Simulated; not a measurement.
# C8Cu4, LDA: a self-consistent calculation at fixed positions

Program: an electronic-structure code (development build), plane waves with its own PAW datasets. The cell is a known structure type with other elements put in, at an estimated volume. It was generated, and needn't be a real material.

## Input

Lengths are in Å, energies in eV and positions fractional. Keys for the starting density, mixing and convergence are left out.

```yaml
crystal:
  lattice:
    - [4.862784, 0.0, 0.0]
    - [0.0, 4.028853, 0.0]
    - [2.430956, 0.0, 5.819174]
  atoms:
    - { symbol: C, position: [0.8261, 0.1147, 0.5805] }
    - { symbol: C, position: [0.6739, 0.6147, 0.9195] }
    - { symbol: C, position: [0.1739, 0.8853, 0.4195] }
    - { symbol: C, position: [0.3261, 0.3853, 0.0805] }
    - { symbol: Cu, position: [0.7277, 0.4605, 0.4158] }
    - { symbol: Cu, position: [0.7723, 0.9605, 0.0842] }
    - { symbol: Cu, position: [0.2723, 0.5395, 0.5842] }
    - { symbol: Cu, position: [0.2277, 0.0395, 0.9158] }
    - { symbol: C, position: [0.5504, 0.7788, 0.6989] }
    - { symbol: C, position: [0.9496, 0.2788, 0.8011] }
    - { symbol: C, position: [0.4496, 0.2212, 0.3011] }
    - { symbol: C, position: [0.0504, 0.7212, 0.1989] }
kpoints:
  mp_grid: { grid: [4, 5, 3], shift: [0.0, 0.0, 0.5] }
magnetization:
  spin_polarized: false
scf:
  occupations: { method: gaussian, width: 0.063 }
  lower_state_search: "off"
hamiltonian:
  pseudopotentials: { kind: paw }
  xc: lda
basis:
  ecutwfc: 420
```

## Result

- Free energy: -28144.9171 eV per cell, -2345.4098 eV per atom (its zero depends on the PAW datasets)
- Energy extrapolated to zero smearing: -28144.9123 eV per cell
- Valence electrons: 108
- k-points at the start of the run: 21
- Spin: not polarised

Electrons near each atom are the smooth valence density's integral over a sphere (radii in Å: C 1.06, Cu 1.40). The spheres may overlap, only waves up to 11 Å⁻¹ are summed, and the values aren't ionic charges.

| Atom | Electrons |
|---|---|
| C 1 | 3.59 |
| C 2 | 3.59 |
| C 3 | 3.59 |
| C 4 | 3.59 |
| Cu 5 | 19.50 |
| Cu 6 | 19.50 |
| Cu 7 | 19.50 |
| Cu 8 | 19.50 |
| C 9 | 3.64 |
| C 10 | 3.64 |
| C 11 | 3.64 |
| C 12 | 3.64 |

Long-wave Fourier components of the smooth valence density, as its integral over the cell times exp(-iG·r), in electrons:

| h k l | d, Å | Re | Im |
|---|---|---|---|
| 1 0 1 | 4.487 | 31.1 | 0.00 |
| 0 1 1 | 3.312 | 43.5 | 0.00 |
| 0 1 -1 | 3.312 | 43.5 | 0.00 |
| 1 0 -1 | 3.033 | -16.4 | 0.00 |
| 1 1 0 | 2.998 | 9.41 | 0.00 |
| 1 -1 0 | 2.998 | 9.41 | 0.00 |
| 1 1 1 | 2.998 | -5.63 | 0.00 |
| 1 -1 1 | 2.998 | 5.63 | 0.00 |
| 0 0 2 | 2.910 | 25.7 | 0.00 |
| 1 1 -1 | 2.423 | -21.6 | 0.00 |
| 1 -1 -1 | 2.423 | 21.6 | 0.00 |
| 1 1 2 | 2.423 | 52.7 | 0.00 |
| 1 -1 2 | 2.423 | 52.7 | 0.00 |
| 0 1 2 | 2.359 | 11.2 | 0.00 |

This state isn't known to be the ground state.
